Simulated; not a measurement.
# In3F6, r2SCAN: a self-consistent calculation at fixed positions

Program: an electronic-structure code (development build), plane waves with its own PAW datasets. The cell is a known structure type with other elements put in, at an estimated volume. It was generated, and needn't be a real material.

## Input

Lengths are in Å, energies in eV and positions fractional. Keys for the starting density, mixing and convergence are left out.

```yaml
crystal:
  lattice:
    - [2.768795, 4.795693, 0.0]
    - [-2.768795, 4.795693, 0.0]
    - [0.0, 0.0, 6.274271]
  atoms:
    - { symbol: In, position: [0.45124, 0.54876, 0.3333] }
    - { symbol: In, position: [0.0, 0.45124, 0.66663] }
    - { symbol: In, position: [0.54876, 0.0, 0.99997] }
    - { symbol: F, position: [0.3974, 0.9048, 0.24285] }
    - { symbol: F, position: [0.6978, 0.3974, 0.57618] }
    - { symbol: F, position: [0.9048, 0.6978, 0.90952] }
    - { symbol: F, position: [0.3022, 0.0952, 0.75715] }
    - { symbol: F, position: [0.0952, 0.6026, 0.42382] }
    - { symbol: F, position: [0.6026, 0.3022, 0.09048] }
kpoints:
  mp_grid: { grid: [4, 4, 3], shift: [0.0, 0.0, 0.5] }
magnetization:
  spin_polarized: false
scf:
  occupations: { method: fermi_dirac }
  lower_state_search: "off"
hamiltonian:
  pseudopotentials: { kind: paw }
  xc: r2scan
total_charge: -1
basis:
  ecutwfc: 500
```

## Result

- Free energy: -21684.2140 eV per cell, -2409.3571 eV per atom (its zero depends on the PAW datasets)
- Energy extrapolated to zero smearing: -21684.1925 eV per cell
- Valence electrons: 82
- k-points at the start of the run: 10
- Spin: not polarised

Electrons near each atom are the smooth valence density's integral over a sphere (radii in Å: In 1.40, F 0.96). The spheres may overlap, only waves up to 11 Å⁻¹ are summed, and the values aren't ionic charges.

| Atom | Electrons |
|---|---|
| In 1 | 12.29 |
| In 2 | 12.29 |
| In 3 | 12.29 |
| F 4 | 6.86 |
| F 5 | 6.86 |
| F 6 | 6.86 |
| F 7 | 6.86 |
| F 8 | 6.86 |
| F 9 | 6.86 |

Long-wave Fourier components of the smooth valence density, as its integral over the cell times exp(-iG·r), in electrons:

| h k l | d, Å | Re | Im |
|---|---|---|---|
| 0 1 0 | 4.796 | -12.9 | 0.00 |
| 1 0 0 | 4.796 | -12.9 | 0.00 |
| 1 1 0 | 4.796 | -12.9 | 0.00 |
| 0 1 1 | 3.810 | 31.8 | 0.00 |
| 0 1 -1 | 3.810 | 14.5 | 0.00 |
| 1 0 1 | 3.810 | -15.9 | 27.5 |
| 1 0 -1 | 3.810 | -7.27 | -12.6 |
| 1 1 1 | 3.810 | -7.26 | -12.6 |
| 1 1 -1 | 3.810 | -15.9 | 27.5 |
| 1 2 0 | 2.769 | -18.6 | -12.3 |
| 1 -1 0 | 2.769 | -18.6 | -12.3 |
| 2 1 0 | 2.769 | -18.6 | 12.3 |
| 0 1 2 | 2.625 | -18.0 | 0.00 |
| 0 1 -2 | 2.625 | 15.4 | -0.01 |

This state isn't known to be the ground state.
